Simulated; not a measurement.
# Ir4B4Cu4, PBE: a self-consistent calculation at fixed positions

Program: an electronic-structure code (development build), plane waves with its own PAW datasets. The cell is disordered. It was generated, and needn't be a real material.

## Input

Lengths are in Å, energies in eV and positions fractional. Keys for the starting density, mixing and convergence are left out.

```yaml
crystal:
  lattice:
    - [5.536145, 0.487327, 0.796405]
    - [-0.673393, 5.360526, 1.064649]
    - [-0.04135, -0.1838, 4.665441]
  atoms:
    - { symbol: Ir, position: [0.165411, 0.210088, 0.800281] }
    - { symbol: Ir, position: [0.545735, 0.392818, 0.498334] }
    - { symbol: Ir, position: [0.893141, 0.127659, 0.362577] }
    - { symbol: Ir, position: [0.951681, 0.805783, 0.840267] }
    - { symbol: B, position: [0.215069, 0.936357, 0.186587] }
    - { symbol: B, position: [0.367813, 0.879253, 0.746073] }
    - { symbol: B, position: [0.484494, 0.035152, 0.376669] }
    - { symbol: B, position: [0.239531, 0.601139, 0.644957] }
    - { symbol: Cu, position: [0.547793, 0.757076, 0.113291] }
    - { symbol: Cu, position: [0.766027, 0.38255, 0.925116] }
    - { symbol: Cu, position: [0.892883, 0.678564, 0.37421] }
    - { symbol: Cu, position: [0.224886, 0.455354, 0.181338] }
kpoints:
  mp_grid: { grid: [3, 4, 4], shift: [0.5, 0.5, 0.5] }
magnetization:
  spin_polarized: false
scf:
  occupations: { method: methfessel_paxton, width: 0.0706 }
  lower_state_search: "off"
hamiltonian:
  pseudopotentials: { kind: paw }
  xc: pbe
basis:
  ecutwfc: 420
```

## Result

- Free energy: -74859.2983 eV per cell, -6238.2749 eV per atom (its zero depends on the PAW datasets)
- Energy extrapolated to zero smearing: -74859.2988 eV per cell
- Valence electrons: 156
- k-points at the start of the run: 24
- Spin: not polarised

Electrons near each atom are the smooth valence density's integral over a sphere (radii in Å: Ir 1.40, B 1.15, Cu 1.40). The spheres may overlap, only waves up to 11 Å⁻¹ are summed, and the values aren't ionic charges.

| Atom | Electrons |
|---|---|
| Ir 1 | 16.44 |
| Ir 2 | 16.40 |
| Ir 3 | 16.16 |
| Ir 4 | 16.27 |
| B 5 | 2.85 |
| B 6 | 2.95 |
| B 7 | 2.87 |
| B 8 | 3.00 |
| Cu 9 | 19.19 |
| Cu 10 | 18.85 |
| Cu 11 | 19.19 |
| Cu 12 | 18.93 |

Long-wave Fourier components of the smooth valence density, as its integral over the cell times exp(-iG·r), in electrons:

| h k l | d, Å | Re | Im |
|---|---|---|---|
| 1 0 0 | 5.565 | 16.6 | 14.4 |
| 0 1 0 | 5.437 | -24.8 | 0.27 |
| 0 0 1 | 4.571 | 10.1 | -16.4 |
| 1 -1 0 | 3.947 | 20.0 | -0.22 |
| 1 1 0 | 3.833 | -1.66 | -1.48 |
| 0 1 1 | 3.809 | 10.4 | 16.4 |
| 1 0 1 | 3.787 | -0.74 | 2.87 |
| 1 0 -1 | 3.323 | -4.95 | -11.2 |
| 1 1 1 | 3.283 | 2.85 | -12.8 |
| 0 1 -1 | 3.254 | -18.6 | -5.46 |
| 1 -1 -1 | 3.019 | -33.1 | 14.3 |
| 1 -1 1 | 2.957 | 18.5 | 16.5 |
| 2 0 0 | 2.782 | -0.60 | 6.18 |
| 0 2 0 | 2.718 | -20.1 | 13.2 |

This state isn't known to be the ground state.
